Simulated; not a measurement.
# F12Bi2Ag, a composed functional: a self-consistent calculation at fixed positions

Program: an electronic-structure code (development build), plane waves with its own PAW datasets. The cell is strained, with displaced atoms. It was generated, and needn't be a real material.

## Input

Lengths are in Å, energies in eV and positions fractional. Keys for the starting density, mixing and convergence are left out.

```yaml
crystal:
  lattice:
    - [5.18238, -0.014316, 0.100934]
    - [2.320802, 4.923787, 0.045776]
    - [0.326399, 2.233811, 8.643]
  atoms:
    - { symbol: F, position: [0.328515, 0.217982, 0.213566] }
    - { symbol: F, position: [0.690967, 0.747697, 0.778256] }
    - { symbol: F, position: [0.203231, 0.710953, 0.282896] }
    - { symbol: F, position: [0.851717, 0.166858, 0.716543] }
    - { symbol: F, position: [0.679088, 0.799994, 0.119836] }
    - { symbol: F, position: [0.343803, 0.239468, 0.876254] }
    - { symbol: F, position: [0.835887, 0.21222, 0.358479] }
    - { symbol: F, position: [0.189811, 0.758728, 0.629223] }
    - { symbol: Bi, position: [0.749718, 0.034493, 0.238037] }
    - { symbol: Bi, position: [0.290953, 0.976795, 0.777592] }
    - { symbol: F, position: [0.660895, 0.740533, 0.410976] }
    - { symbol: F, position: [0.31807, 0.224211, 0.554152] }
    - { symbol: F, position: [0.808628, 0.281711, 0.05279] }
    - { symbol: F, position: [0.179848, 0.777983, 0.951401] }
    - { symbol: Ag, position: [0.51365, 0.493293, 0.497969] }
kpoints:
  mp_grid: { grid: [4, 4, 2], shift: [0.5, 0.0, 0.5] }
magnetization:
  spin_polarized: false
scf:
  occupations: { method: fermi_dirac }
  lower_state_search: "off"
hamiltonian:
  pseudopotentials: { kind: paw }
  xc: { exchange: r2scan, correlation: pbe }
basis:
  ecutwfc: 500
```

## Result

- Free energy: -42129.9306 eV per cell, -2808.6620 eV per atom (its zero depends on the PAW datasets)
- Energy extrapolated to zero smearing: -42129.8701 eV per cell
- Valence electrons: 133
- k-points at the start of the run: 16
- Spin: not polarised

Electrons near each atom are the smooth valence density's integral over a sphere (radii in Å: F 0.96, Bi 1.40, Ag 1.40). The spheres may overlap, only waves up to 11 Å⁻¹ are summed, and the values aren't ionic charges.

| Atom | Electrons |
|---|---|
| F 1 | 6.73 |
| F 2 | 6.74 |
| F 3 | 6.67 |
| F 4 | 6.70 |
| F 5 | 6.71 |
| F 6 | 6.71 |
| F 7 | 6.86 |
| F 8 | 6.69 |
| Bi 9 | 13.43 |
| Bi 10 | 13.24 |
| F 11 | 6.85 |
| F 12 | 6.72 |
| F 13 | 6.73 |
| F 14 | 6.77 |
| Ag 15 | 18.21 |

Long-wave Fourier components of the smooth valence density, as its integral over the cell times exp(-iG·r), in electrons:

| h k l | d, Å | Re | Im |
|---|---|---|---|
| 0 0 1 | 8.635 | -12.8 | -2.08 |
| 0 1 0 | 4.773 | 13.2 | -0.60 |
| 0 1 1 | 4.706 | 13.9 | 3.16 |
| 1 0 0 | 4.686 | -19.5 | 0.71 |
| 1 1 0 | 4.407 | 16.5 | -0.13 |
| 0 0 2 | 4.317 | -11.1 | 2.84 |
| 1 1 1 | 4.240 | 2.55 | -0.95 |
| 1 0 -1 | 4.224 | -7.70 | 0.06 |
| 1 0 1 | 4.022 | 35.0 | -0.24 |
| 0 1 -1 | 3.794 | 19.7 | -2.45 |
| 0 1 2 | 3.696 | -36.2 | -2.48 |
| 1 1 -1 | 3.672 | -30.5 | 1.78 |
| 1 1 2 | 3.398 | 18.2 | -3.61 |
| 1 0 -2 | 3.272 | -14.3 | 0.77 |

This state isn't known to be the ground state.
